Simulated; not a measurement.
# TaMoSe2Mg2, PBE: a self-consistent calculation at fixed positions

Program: an electronic-structure code (development build), plane waves with its own PAW datasets. The cell is a crystal's, with a point defect. It was generated, and needn't be a real material.

## Input

Lengths are in Å, energies in eV and positions fractional. Keys for the starting density, mixing and convergence are left out.

```yaml
crystal:
  lattice:
    - [5.051589, 0.0097, -0.001026]
    - [0.009347, 4.911678, 0.010289]
    - [-0.001731, 0.018011, 8.772563]
  atoms:
    - { symbol: Ta, position: [0.027704, 0.976899, 0.573975] }
    - { symbol: Mo, position: [0.492134, 0.482823, 0.449575] }
    - { symbol: Se, position: [0.99776, 0.034517, 0.021481] }
    - { symbol: Se, position: [0.506438, 0.485762, 0.024523] }
    - { symbol: Mg, position: [0.990418, 0.519789, 0.278914] }
    - { symbol: Mg, position: [0.467274, 0.030948, 0.684317] }
kpoints:
  mp_grid: { grid: [4, 4, 2], shift: [0.5, 0.5, 0.0] }
magnetization:
  spin_polarized: false
scf:
  occupations: { method: fermi_dirac }
  lower_state_search: "off"
hamiltonian:
  pseudopotentials: { kind: paw }
  xc: pbe
basis:
  ecutwfc: 420
```

## Result

- Free energy: -29662.9532 eV per cell, -4943.8255 eV per atom (its zero depends on the PAW datasets)
- Energy extrapolated to zero smearing: -29662.7875 eV per cell
- Valence electrons: 79
- k-points at the start of the run: 16
- Spin: not polarised

Electrons near each atom are the smooth valence density's integral over a sphere (radii in Å: Ta 1.40, Mo 1.40, Se 1.40, Mg 1.40). The spheres may overlap, only waves up to 11 Å⁻¹ are summed, and the values aren't ionic charges.

| Atom | Electrons |
|---|---|
| Ta 1 | 10.74 |
| Mo 2 | 12.08 |
| Se 3 | 14.56 |
| Se 4 | 14.55 |
| Mg 5 | 8.69 |
| Mg 6 | 8.99 |

Long-wave Fourier components of the smooth valence density, as its integral over the cell times exp(-iG·r), in electrons:

| h k l | d, Å | Re | Im |
|---|---|---|---|
| 0 0 1 | 8.773 | 1.80 | -3.73 |
| 1 0 0 | 5.052 | -1.28 | -2.84 |
| 0 1 0 | 4.912 | -1.59 | -4.51 |
| 0 0 2 | 4.386 | 26.0 | -11.8 |
| 1 0 -1 | 4.378 | 0.94 | 11.1 |
| 1 0 1 | 4.377 | 6.35 | -4.55 |
| 0 1 1 | 4.293 | 0.72 | 18.8 |
| 0 1 -1 | 4.278 | -1.19 | -25.9 |
| 1 1 0 | 3.528 | 24.7 | -0.35 |
| 1 -1 0 | 3.515 | 24.9 | -6.05 |
| 1 0 -2 | 3.313 | -2.45 | 2.08 |
| 1 0 2 | 3.311 | -6.27 | -1.82 |
| 0 1 2 | 3.278 | -1.68 | -21.4 |
| 1 1 1 | 3.276 | 13.5 | -4.97 |

This state isn't known to be the ground state.
